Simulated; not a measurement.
# Ba2FeMoO6, r2SCAN: a self-consistent calculation at fixed positions

Program: an electronic-structure code (development build), plane waves with its own PAW datasets. The cell is a slab in vacuum. It was generated, and needn't be a real material.

## Input

Lengths are in Å, energies in eV and positions fractional. Keys for the starting density, mixing and convergence are left out.

```yaml
crystal:
  lattice:
    - [5.722177, 0.0, 0.0]
    - [-2.896832, -4.995172, 0.0]
    - [0.0, 0.0, 15.298155]
  atoms:
    - { symbol: Ba, position: [0.448124, 0.568181, 0.256726] }
    - { symbol: Ba, position: [0.116739, 0.885606, 0.11978] }
    - { symbol: Fe, position: [0.437017, 0.523032, 0.033694], spin: 4.0 }
    - { symbol: Mo, position: [0.782461, 0.213134, 0.188587], spin: 2.0 }
    - { symbol: O, position: [0.121198, 0.403365, 0.11384] }
    - { symbol: O, position: [0.952069, 0.102783, 0.263026] }
    - { symbol: O, position: [0.477952, 0.099826, 0.256597] }
    - { symbol: O, position: [0.659489, 0.389657, 0.115783] }
    - { symbol: O, position: [0.943732, 0.528442, 0.2611] }
    - { symbol: O, position: [0.655622, 0.889733, 0.11088] }
kpoints:
  mp_grid: { grid: [4, 4, 1], shift: [0.0, 0.0, 0.0] }
magnetization:
  spin_polarized: true
scf:
  occupations: { method: fermi_dirac, width: 0.0623 }
hamiltonian:
  pseudopotentials: { kind: paw }
  xc: r2scan
basis:
  ecutwfc: 500
```

## Result

- Free energy: -24798.0353 eV per cell, -2479.8035 eV per atom (its zero depends on the PAW datasets)
- Energy extrapolated to zero smearing: -24798.0350 eV per cell
- Valence electrons: 86
- k-points at the start of the run: 10
- Spin: collinear
- Total spin moment of the cell: about 4.0 μB

Electrons near each atom are the smooth valence density's integral over a sphere (radii in Å: Ba 1.40, Fe 1.40, Mo 1.40, O 0.95). The spheres may overlap, only waves up to 11 Å⁻¹ are summed, and the values aren't ionic charges. The spin moments are the program's own, from other spheres that don't overlap.

| Atom | Electrons | Spin moment, μB |
|---|---|---|
| Ba 1 | 7.36 | 0.00 |
| Ba 2 | 7.38 | 0.00 |
| Fe 3 | 15.04 | 3.24 |
| Mo 4 | 13.94 | 0.00 |
| O 5 | 5.71 | 0.14 |
| O 6 | 5.72 | 0.01 |
| O 7 | 5.70 | 0.01 |
| O 8 | 5.75 | 0.07 |
| O 9 | 5.66 | 0.03 |
| O 10 | 5.68 | 0.07 |

Long-wave Fourier components of the smooth valence density, as its integral over the cell times exp(-iG·r), in electrons:

| h k l | d, Å | Re | Im |
|---|---|---|---|
| 0 0 1 | 15.298 | 39.3 | -61.6 |
| 0 0 2 | 7.649 | -17.9 | -37.4 |
| 0 0 3 | 5.099 | -7.89 | -0.25 |
| 0 1 0 | 4.995 | -13.2 | -10.4 |
| 1 -1 0 | 4.981 | 0.56 | 12.8 |
| 1 0 0 | 4.950 | -8.67 | 7.14 |
| 0 1 1 | 4.748 | -23.4 | 1.54 |
| 0 1 -1 | 4.748 | -0.88 | -3.69 |
| 1 -1 1 | 4.736 | 14.2 | 15.9 |
| 1 -1 -1 | 4.736 | 0.75 | 0.48 |
| 1 0 1 | 4.710 | -0.23 | -0.62 |
| 1 0 -1 | 4.710 | -19.9 | 0.07 |
| 0 1 2 | 4.182 | -16.4 | 15.4 |
| 0 1 -2 | 4.182 | -7.06 | 7.41 |

This state isn't known to be the ground state.
